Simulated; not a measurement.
# Cd, r2SCAN: a self-consistent calculation at fixed positions

Program: an electronic-structure code (development build), plane waves with its own PAW datasets. The cell is a known structure type with other elements put in, at an estimated volume. It was generated, and needn't be a real material.

## Input

Lengths are in Å, energies in eV and positions fractional. Keys for the starting density, mixing and convergence are left out.

```yaml
crystal:
  lattice:
    - [-1.874853, 1.874853, 1.874853]
    - [1.874853, -1.874853, 1.874853]
    - [1.874853, 1.874853, -1.874853]
  atoms:
    - { symbol: Cd, position: [0.0, 0.0, 0.0] }
kpoints:
  mp_grid: { grid: [7, 7, 7], shift: [0.5, 0.5, 0.5] }
magnetization:
  spin_polarized: false
scf:
  occupations: { method: fermi_dirac, width: 0.1456 }
  lower_state_search: "off"
hamiltonian:
  pseudopotentials: { kind: paw }
  xc: r2scan
basis:
  ecutwfc: 500
```

## Result

- Free energy: -8268.0094 eV per cell, -8268.0094 eV per atom (its zero depends on the PAW datasets)
- Energy extrapolated to zero smearing: -8267.9918 eV per cell
- Valence electrons: 20
- k-points at the start of the run: 20
- Spin: not polarised

Electrons near each atom are the smooth valence density's integral over a sphere (radii in Å: Cd 1.40). The spheres may overlap, only waves up to 11 Å⁻¹ are summed, and the values aren't ionic charges.

| Atom | Electrons |
|---|---|
| Cd 1 | 18.62 |

Long-wave Fourier components of the smooth valence density, as its integral over the cell times exp(-iG·r), in electrons:

| h k l | d, Å | Re | Im |
|---|---|---|---|
| 0 0 1 | 2.651 | 12.3 | 0.00 |
| 0 1 0 | 2.651 | 12.3 | 0.00 |
| 0 1 -1 | 2.651 | 12.3 | 0.00 |
| 1 0 0 | 2.651 | 12.3 | 0.00 |
| 1 0 -1 | 2.651 | 12.3 | 0.00 |
| 1 -1 0 | 2.651 | 12.3 | 0.00 |
| 1 1 -1 | 1.875 | 8.53 | 0.00 |
| 1 -1 1 | 1.875 | 8.53 | 0.00 |
| 1 -1 -1 | 1.875 | 8.53 | 0.00 |
| 0 1 1 | 1.531 | 6.12 | 0.00 |
| 0 1 -2 | 1.531 | 6.12 | 0.00 |
| 0 2 -1 | 1.531 | 6.12 | 0.00 |
| 1 0 1 | 1.531 | 6.12 | 0.00 |
| 1 0 -2 | 1.531 | 6.12 | 0.00 |

This state isn't known to be the ground state.
